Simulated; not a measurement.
# Bi2O9PbNb2, a composed functional: a self-consistent calculation at fixed positions

Program: an electronic-structure code (development build), plane waves with its own PAW datasets. The cell is disordered. It was generated, and needn't be a real material.

## Input

Lengths are in Å, energies in eV and positions fractional. Keys for the starting density, mixing and convergence are left out.

```yaml
crystal:
  lattice:
    - [5.953953, 0.226746, 0.214187]
    - [-0.044172, 5.465821, -0.215063]
    - [-0.36613, 0.25111, 6.456037]
  atoms:
    - { symbol: Bi, position: [0.153843, 0.906768, 0.852842] }
    - { symbol: Bi, position: [0.844632, 0.11146, 0.1799] }
    - { symbol: O, position: [0.627118, 0.126136, 0.821222] }
    - { symbol: O, position: [0.462669, 0.983869, 0.095828] }
    - { symbol: Pb, position: [0.952024, 0.516809, 0.59586] }
    - { symbol: O, position: [0.572738, 0.557309, 0.813436] }
    - { symbol: O, position: [0.520303, 0.681933, 0.548695] }
    - { symbol: Nb, position: [0.295486, 0.108468, 0.444941] }
    - { symbol: Nb, position: [0.258559, 0.404461, 0.025438] }
    - { symbol: O, position: [0.730608, 0.532345, 0.071857] }
    - { symbol: O, position: [0.679815, 0.732376, 0.307718] }
    - { symbol: O, position: [0.761847, 0.812204, 0.873745] }
    - { symbol: O, position: [0.980355, 0.662778, 0.235266] }
    - { symbol: O, position: [0.623491, 0.392545, 0.402115] }
kpoints:
  mp_grid: { grid: [3, 4, 3], shift: [0.0, 0.0, 0.0] }
magnetization:
  spin_polarized: false
scf:
  occupations: { method: fermi_dirac }
  lower_state_search: "off"
hamiltonian:
  pseudopotentials: { kind: paw }
  xc: { exchange: r2scan, correlation: pbe }
basis:
  ecutwfc: 500
```

## Result

- Free energy: -50945.0548 eV per cell, -3638.9325 eV per atom (its zero depends on the PAW datasets)
- Energy extrapolated to zero smearing: -50944.8646 eV per cell
- Valence electrons: 124
- k-points at the start of the run: 19
- Spin: not polarised

Electrons near each atom are the smooth valence density's integral over a sphere (radii in Å: Bi 1.40, O 0.95, Pb 1.40, Nb 1.40). The spheres may overlap, only waves up to 11 Å⁻¹ are summed, and the values aren't ionic charges.

| Atom | Electrons |
|---|---|
| Bi 1 | 12.85 |
| Bi 2 | 12.60 |
| O 3 | 5.33 |
| O 4 | 5.47 |
| Pb 5 | 11.84 |
| O 6 | 5.36 |
| O 7 | 5.35 |
| Nb 8 | 10.79 |
| Nb 9 | 10.82 |
| O 10 | 5.36 |
| O 11 | 5.36 |
| O 12 | 5.39 |
| O 13 | 5.48 |
| O 14 | 5.46 |

Long-wave Fourier components of the smooth valence density, as its integral over the cell times exp(-iG·r), in electrons:

| h k l | d, Å | Re | Im |
|---|---|---|---|
| 0 0 1 | 6.470 | 10.6 | -3.83 |
| 1 0 0 | 5.959 | 0.42 | 9.15 |
| 0 1 0 | 5.468 | -1.50 | 4.18 |
| 1 0 -1 | 4.426 | -6.55 | 0.50 |
| 1 0 1 | 4.342 | 9.64 | -1.12 |
| 0 1 1 | 4.178 | -0.05 | -1.71 |
| 0 1 -1 | 4.175 | 18.0 | 3.16 |
| 1 1 0 | 4.087 | -8.89 | -7.44 |
| 1 -1 0 | 3.973 | 6.01 | -12.9 |
| 1 1 -1 | 3.476 | 5.44 | 9.24 |
| 1 1 1 | 3.436 | 9.80 | 17.6 |
| 1 -1 -1 | 3.406 | -2.19 | 10.7 |
| 1 -1 1 | 3.366 | 9.24 | 7.09 |
| 0 0 2 | 3.235 | 3.02 | 3.78 |

This state isn't known to be the ground state.
